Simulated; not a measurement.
# Ce6C3B2Br3, PBE: a self-consistent calculation at fixed positions

Program: an electronic-structure code (development build), plane waves with its own PAW datasets. The cell is disordered. It was generated, and needn't be a real material.

## Input

Lengths are in Å, energies in eV and positions fractional. Keys for the starting density, mixing and convergence are left out.

```yaml
crystal:
  lattice:
    - [6.643193, -0.626108, -1.69003]
    - [-0.209633, 7.59827, -0.658237]
    - [-0.110061, -0.412535, 6.581811]
  atoms:
    - { symbol: Ce, position: [0.860812, 0.110924, 0.591277] }
    - { symbol: Ce, position: [0.379176, 0.533901, 0.596845] }
    - { symbol: Ce, position: [0.836617, 0.388161, 0.09763] }
    - { symbol: Ce, position: [0.330898, 0.970858, 0.782674] }
    - { symbol: C, position: [0.642876, 0.361881, 0.430472] }
    - { symbol: B, position: [0.513052, 0.127469, 0.245291] }
    - { symbol: B, position: [0.472264, 0.189367, 0.54184] }
    - { symbol: Br, position: [0.078505, 0.676931, 0.982898] }
    - { symbol: Br, position: [0.674473, 0.702738, 0.379699] }
    - { symbol: Br, position: [0.054015, 0.725158, 0.37854] }
    - { symbol: Ce, position: [0.101289, 0.04095, 0.193098] }
    - { symbol: Ce, position: [0.336659, 0.400172, 0.06087] }
    - { symbol: C, position: [0.994649, 0.612785, 0.640609] }
    - { symbol: C, position: [0.72073, 0.836301, 0.068685] }
kpoints:
  mp_grid: { grid: [3, 3, 3], shift: [0.5, 0.5, 0.0] }
magnetization:
  spin_polarized: false
scf:
  occupations: { method: fermi_dirac }
  lower_state_search: "off"
hamiltonian:
  pseudopotentials: { kind: paw }
  xc: pbe
basis:
  ecutwfc: 420
```

## Result

- Free energy: -48855.8534 eV per cell, -3489.7038 eV per atom (its zero depends on the PAW datasets)
- Energy extrapolated to zero smearing: -48855.1734 eV per cell
- Valence electrons: 111
- k-points at the start of the run: 14
- Spin: not polarised

Electrons near each atom are the smooth valence density's integral over a sphere (radii in Å: Ce 1.40, C 1.06, B 1.15, Br 1.40). The spheres may overlap, only waves up to 11 Å⁻¹ are summed, and the values aren't ionic charges.

| Atom | Electrons |
|---|---|
| Ce 1 | 9.31 |
| Ce 2 | 9.36 |
| Ce 3 | 9.36 |
| Ce 4 | 9.35 |
| C 5 | 3.44 |
| B 6 | 2.46 |
| B 7 | 2.51 |
| Br 8 | 6.31 |
| Br 9 | 6.15 |
| Br 10 | 6.41 |
| Ce 11 | 9.43 |
| Ce 12 | 9.43 |
| C 13 | 3.36 |
| C 14 | 3.13 |

Long-wave Fourier components of the smooth valence density, as its integral over the cell times exp(-iG·r), in electrons:

| h k l | d, Å | Re | Im |
|---|---|---|---|
| 0 1 0 | 7.471 | -4.07 | -2.12 |
| 1 0 0 | 6.590 | 5.59 | -6.60 |
| 0 0 1 | 6.274 | -1.22 | -7.51 |
| 1 0 -1 | 5.331 | -3.09 | -0.75 |
| 1 -1 0 | 5.325 | 2.75 | -7.44 |
| 0 1 -1 | 5.294 | 1.07 | -7.20 |
| 1 1 0 | 4.631 | 9.60 | 4.70 |
| 0 1 1 | 4.430 | -3.75 | 0.29 |
| 1 1 -1 | 4.422 | -8.35 | -6.16 |
| 1 -1 -1 | 4.261 | 4.02 | 5.35 |
| 1 0 1 | 4.026 | 11.8 | -12.5 |
| 1 -1 1 | 3.884 | -7.14 | -13.1 |
| 0 2 0 | 3.736 | 8.94 | -4.53 |
| 0 2 -1 | 3.497 | -3.58 | 10.0 |

This state isn't known to be the ground state.
